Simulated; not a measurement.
# Fe4O4Br4, PBE +U: a self-consistent calculation at fixed positions

Program: an electronic-structure code (development build), plane waves with its own PAW datasets. The cell is a known structure type with other elements put in, at an estimated volume. It was generated, and needn't be a real material.

## Input

Lengths are in Å, energies in eV and positions fractional. Keys for the starting density, mixing and convergence are left out.

```yaml
crystal:
  lattice:
    - [3.74560586, 0.0, 0.0]
    - [0.0, 6.89776928, 0.0]
    - [0.0, 0.0, 8.4357716]
  atoms:
    - { symbol: Fe, position: [0.25, 0.375, 0.1108] }
    - { symbol: Fe, position: [0.25, 0.875, 0.1108] }
    - { symbol: Fe, position: [0.75, 0.125, 0.8892] }
    - { symbol: Fe, position: [0.75, 0.625, 0.8892] }
    - { symbol: O, position: [0.25, 0.125, 0.945] }
    - { symbol: O, position: [0.25, 0.625, 0.945] }
    - { symbol: O, position: [0.75, 0.375, 0.055] }
    - { symbol: O, position: [0.75, 0.875, 0.055] }
    - { symbol: Br, position: [0.25, 0.125, 0.328] }
    - { symbol: Br, position: [0.25, 0.625, 0.328] }
    - { symbol: Br, position: [0.75, 0.375, 0.672] }
    - { symbol: Br, position: [0.75, 0.875, 0.672] }
kpoints:
  mp_grid: { grid: [5, 3, 2], shift: [0.5, 0.0, 0.0] }
magnetization:
  spin_polarized: true
scf:
  occupations: { method: fermi_dirac }
hamiltonian:
  pseudopotentials: { kind: paw }
  xc: pbe
  hubbard:
    projectors: all-electron-ortho-atomic
    sites: [{ species: Fe, l: d, u: 6.8, j: 0.75 }]
basis:
  ecutwfc: 420
```

## Result

- Free energy: -31315.2723 eV per cell, -2609.6060 eV per atom (its zero depends on the PAW datasets)
- Energy extrapolated to zero smearing: -31315.2719 eV per cell
- Valence electrons: 116
- k-points at the start of the run: 16 (the crystal's symmetry wasn't imposed)
- Spin: collinear
- Total spin moment of the cell: about 0.0 μB

Electrons near each atom are the smooth valence density's integral over a sphere (radii in Å: Fe 1.40, O 0.95, Br 1.40). The spheres may overlap, only waves up to 11 Å⁻¹ are summed, and the values aren't ionic charges. The spin moments are the program's own, from other spheres that don't overlap.

| Atom | Electrons | Spin moment, μB |
|---|---|---|
| Fe 1 | 15.48 | -3.79 |
| Fe 2 | 15.48 | -3.79 |
| Fe 3 | 15.48 | 3.79 |
| Fe 4 | 15.48 | 3.79 |
| O 5 | 5.73 | 0.00 |
| O 6 | 5.73 | 0.00 |
| O 7 | 5.73 | 0.00 |
| O 8 | 5.73 | 0.00 |
| Br 9 | 6.12 | -0.19 |
| Br 10 | 6.12 | -0.19 |
| Br 11 | 6.12 | 0.19 |
| Br 12 | 6.12 | 0.19 |

Long-wave Fourier components of the smooth valence density, as its integral over the cell times exp(-iG·r), in electrons:

| h k l | d, Å | Re | Im |
|---|---|---|---|
| 0 0 1 | 8.436 | 56.2 | 0.00 |
| 0 0 2 | 4.218 | 15.1 | 0.00 |
| 1 0 1 | 3.423 | -36.3 | 0.00 |
| 1 0 -1 | 3.423 | 36.3 | 0.00 |
| 0 2 1 | 3.192 | 24.4 | 0.00 |
| 0 2 -1 | 3.192 | -24.4 | 0.00 |
| 0 0 3 | 2.812 | -2.47 | 0.00 |
| 1 0 2 | 2.801 | -23.2 | 0.00 |
| 1 0 -2 | 2.801 | 23.2 | 0.00 |
| 0 2 2 | 2.670 | 58.9 | 0.00 |
| 0 2 -2 | 2.670 | -58.9 | 0.00 |
| 1 2 0 | 2.537 | 16.6 | 0.00 |
| 1 -2 0 | 2.537 | -16.6 | 0.00 |
| 1 2 1 | 2.430 | 18.8 | 0.00 |

This state isn't known to be the ground state.
